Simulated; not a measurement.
# Ga, PBE: a self-consistent calculation at fixed positions

Program: an electronic-structure code (development build), plane waves with its own PAW datasets. The system is an isolated atom, molecule or cluster in a periodic box.

## Input

Lengths are in Å, energies in eV and positions fractional. Keys for the starting density, mixing and convergence are left out.

```yaml
crystal:
  lattice:
    - [6.374748, 0.0, 0.0]
    - [0.0, 7.913799, 0.0]
    - [0.0, 0.0, 7.53221]
  atoms:
    - { symbol: Ga, position: [0.585692, 0.918131, 0.113229] }
kpoints:
  mp_grid: { grid: [1, 1, 1], shift: [0.0, 0.0, 0.0] }
magnetization:
  spin_polarized: false
scf:
  occupations: { method: fermi_dirac }
  lower_state_search: "off"
hamiltonian:
  pseudopotentials: { kind: paw }
  xc: pbe
basis:
  ecutwfc: 420
```

## Result

- Free energy: -3780.3318 eV per cell, -3780.3318 eV per atom (its zero depends on the PAW datasets)
- Energy extrapolated to zero smearing: -3780.2063 eV per cell
- Valence electrons: 13
- k-points at the start of the run: 1
- Spin: not polarised

Electrons near each atom are the smooth valence density's integral over a sphere (radii in Å: Ga 1.40). The spheres may overlap, only waves up to 11 Å⁻¹ are summed, and the values aren't ionic charges.

| Atom | Electrons |
|---|---|
| Ga 1 | 11.49 |

Long-wave Fourier components of the smooth valence density, as its integral over the cell times exp(-iG·r), in electrons:

| h k l | d, Å | Re | Im |
|---|---|---|---|
| 0 1 0 | 7.914 | 10.5 | 5.92 |
| 0 0 1 | 7.532 | 9.08 | -7.82 |
| 1 0 0 | 6.375 | -10.1 | 6.03 |
| 0 1 1 | 5.456 | 11.0 | -2.20 |
| 0 1 -1 | 5.456 | 3.80 | 10.6 |
| 1 1 0 | 4.964 | -11.1 | 0.27 |
| 1 -1 0 | 4.964 | -5.47 | 9.60 |
| 1 0 1 | 4.866 | -3.47 | 10.4 |
| 1 0 -1 | 4.866 | -10.8 | -1.89 |
| 1 1 1 | 4.145 | -7.73 | 6.99 |
| 1 1 -1 | 4.145 | -8.06 | -6.62 |
| 1 -1 1 | 4.145 | 2.00 | 10.2 |
| 1 -1 -1 | 4.145 | -9.83 | 3.49 |
| 0 2 0 | 3.957 | 5.22 | 8.67 |

This state isn't known to be the ground state.
